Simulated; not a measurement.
# Mn2C2O6, PBE: a self-consistent calculation at fixed positions

Program: an electronic-structure code (development build), plane waves with its own PAW datasets. The cell is a known structure type with other elements put in, at an estimated volume. It was generated, and needn't be a real material.

## Input

Lengths are in Å, energies in eV and positions fractional. Keys for the starting density, mixing and convergence are left out.

```yaml
crystal:
  lattice:
    - [2.310299, -4.001555, 0.0]
    - [-2.310299, 1.333848, 5.100969]
    - [-2.310299, -4.001555, 0.0]
  atoms:
    - { symbol: Mn, position: [0.0, 0.0, 0.0], spin: 4.5 }
    - { symbol: Mn, position: [0.0, 0.5, 0.5], spin: -4.5 }
    - { symbol: C, position: [0.5, 0.75, 0.75] }
    - { symbol: C, position: [0.5, 0.25, 0.25] }
    - { symbol: O, position: [0.76, 0.75, 0.49] }
    - { symbol: O, position: [0.24, 0.75, 0.75] }
    - { symbol: O, position: [0.5, 0.75, 0.01] }
    - { symbol: O, position: [0.24, 0.25, 0.51] }
    - { symbol: O, position: [0.76, 0.25, 0.25] }
    - { symbol: O, position: [0.5, 0.25, 0.99] }
kpoints:
  mp_grid: { grid: [5, 4, 5], shift: [0.5, 0.5, 0.0] }
magnetization:
  spin_polarized: true
scf:
  occupations: { method: fermi_dirac, width: 0.0283 }
hamiltonian:
  pseudopotentials: { kind: paw }
  xc: pbe
basis:
  ecutwfc: 420
```

## Result

- Free energy: -11701.3403 eV per cell, -1170.1340 eV per atom (its zero depends on the PAW datasets)
- Energy extrapolated to zero smearing: -11701.3403 eV per cell
- Valence electrons: 74
- k-points at the start of the run: 50
- Spin: collinear
- Total spin moment of the cell: about 0.0 μB

Electrons near each atom are the smooth valence density's integral over a sphere (radii in Å: Mn 1.40, C 1.06, O 0.95). The spheres may overlap, only waves up to 11 Å⁻¹ are summed, and the values aren't ionic charges. The spin moments are the program's own, from other spheres that don't overlap.

| Atom | Electrons | Spin moment, μB |
|---|---|---|
| Mn 1 | 14.20 | 4.12 |
| Mn 2 | 14.20 | -4.12 |
| C 3 | 7.12 | 0.00 |
| C 4 | 7.12 | 0.00 |
| O 5 | 6.16 | 0.00 |
| O 6 | 6.16 | 0.00 |
| O 7 | 6.16 | 0.00 |
| O 8 | 6.16 | 0.00 |
| O 9 | 6.16 | 0.00 |
| O 10 | 6.16 | 0.00 |

Long-wave Fourier components of the smooth valence density, as its integral over the cell times exp(-iG·r), in electrons:

| h k l | d, Å | Re | Im |
|---|---|---|---|
| 1 0 0 | 3.546 | 9.23 | 0.00 |
| 0 1 1 | 3.546 | 9.23 | 0.00 |
| 1 -1 1 | 3.546 | 9.23 | 0.00 |
| 0 1 -1 | 2.765 | 30.8 | 0.00 |
| 1 1 1 | 2.765 | 30.8 | 0.00 |
| 1 -2 0 | 2.765 | 30.8 | 0.00 |
| 0 2 0 | 2.550 | -8.80 | 0.00 |
| 1 -1 -1 | 2.310 | 12.0 | 0.00 |
| 2 -1 1 | 2.310 | 12.0 | 0.00 |
| 1 0 2 | 2.310 | 12.0 | 0.00 |
| 1 0 -1 | 2.104 | -13.9 | 0.00 |
| 1 -2 -1 | 2.104 | 13.9 | 0.00 |
| 2 0 1 | 2.104 | 13.9 | 0.00 |
| 2 -2 1 | 2.104 | -13.9 | 0.00 |

This state isn't known to be the ground state.
